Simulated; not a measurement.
# N2Si2C2, BLYP: a self-consistent calculation at fixed positions

Program: an electronic-structure code (development build), plane waves with its own PAW datasets. The cell is strained, with displaced atoms. It was generated, and needn't be a real material.

## Input

Lengths are in Å, energies in eV and positions fractional. Keys for the starting density, mixing and convergence are left out.

```yaml
crystal:
  lattice:
    - [-2.095304, -0.047397, 2.049237]
    - [2.150149, 0.01425, 2.104082]
    - [0.061648, 4.309325, -0.033147]
  atoms:
    - { symbol: "N", position: [0.98307, 0.523366, 0.250432] }
    - { symbol: "N", position: [0.484939, 0.009624, 0.747826] }
    - { symbol: Si, position: [0.009049, 0.029134, 0.987738] }
    - { symbol: Si, position: [0.484652, 0.463298, 0.499206] }
    - { symbol: C, position: [0.988058, 0.5041, 0.735977] }
    - { symbol: C, position: [0.472878, 0.97942, 0.225378] }
kpoints:
  mp_grid: { grid: [6, 6, 4], shift: [0.5, 0.5, 0.5] }
magnetization:
  spin_polarized: false
scf:
  occupations: { method: fermi_dirac }
  lower_state_search: "off"
hamiltonian:
  pseudopotentials: { kind: paw }
  xc: blyp
basis:
  ecutwfc: 420
```

## Result

- Free energy: -2536.1537 eV per cell, -422.6923 eV per atom (its zero depends on the PAW datasets)
- Energy extrapolated to zero smearing: -2536.1148 eV per cell
- Valence electrons: 26
- k-points at the start of the run: 72
- Spin: not polarised

Electrons near each atom are the smooth valence density's integral over a sphere (radii in Å: N 1.02, Si 1.40, C 1.06). The spheres may overlap, only waves up to 11 Å⁻¹ are summed, and the values aren't ionic charges.

| Atom | Electrons |
|---|---|
| N 1 | 5.28 |
| N 2 | 5.38 |
| Si 3 | 6.99 |
| Si 4 | 6.86 |
| C 5 | 4.53 |
| C 6 | 4.46 |

Long-wave Fourier components of the smooth valence density, as its integral over the cell times exp(-iG·r), in electrons:

| h k l | d, Å | Re | Im |
|---|---|---|---|
| 0 0 1 | 4.308 | 0.14 | 0.21 |
| 0 1 0 | 3.008 | 0.03 | 0.12 |
| 1 0 0 | 2.929 | 0.04 | -0.38 |
| 0 1 1 | 2.476 | 2.44 | 1.81 |
| 1 0 -1 | 2.458 | 0.69 | 1.65 |
| 0 1 -1 | 2.456 | 0.85 | -1.68 |
| 1 0 1 | 2.387 | 0.70 | -1.81 |
| 0 0 2 | 2.154 | -7.46 | -0.83 |
| 1 -1 0 | 2.122 | -7.37 | -1.26 |
| 1 1 0 | 2.076 | -7.32 | -0.54 |
| 1 -1 -1 | 1.926 | 0.11 | 0.09 |
| 1 1 -1 | 1.882 | 0.11 | -0.05 |
| 1 -1 1 | 1.882 | -0.19 | -0.07 |
| 1 1 1 | 1.858 | -0.16 | -0.22 |

This state isn't known to be the ground state.
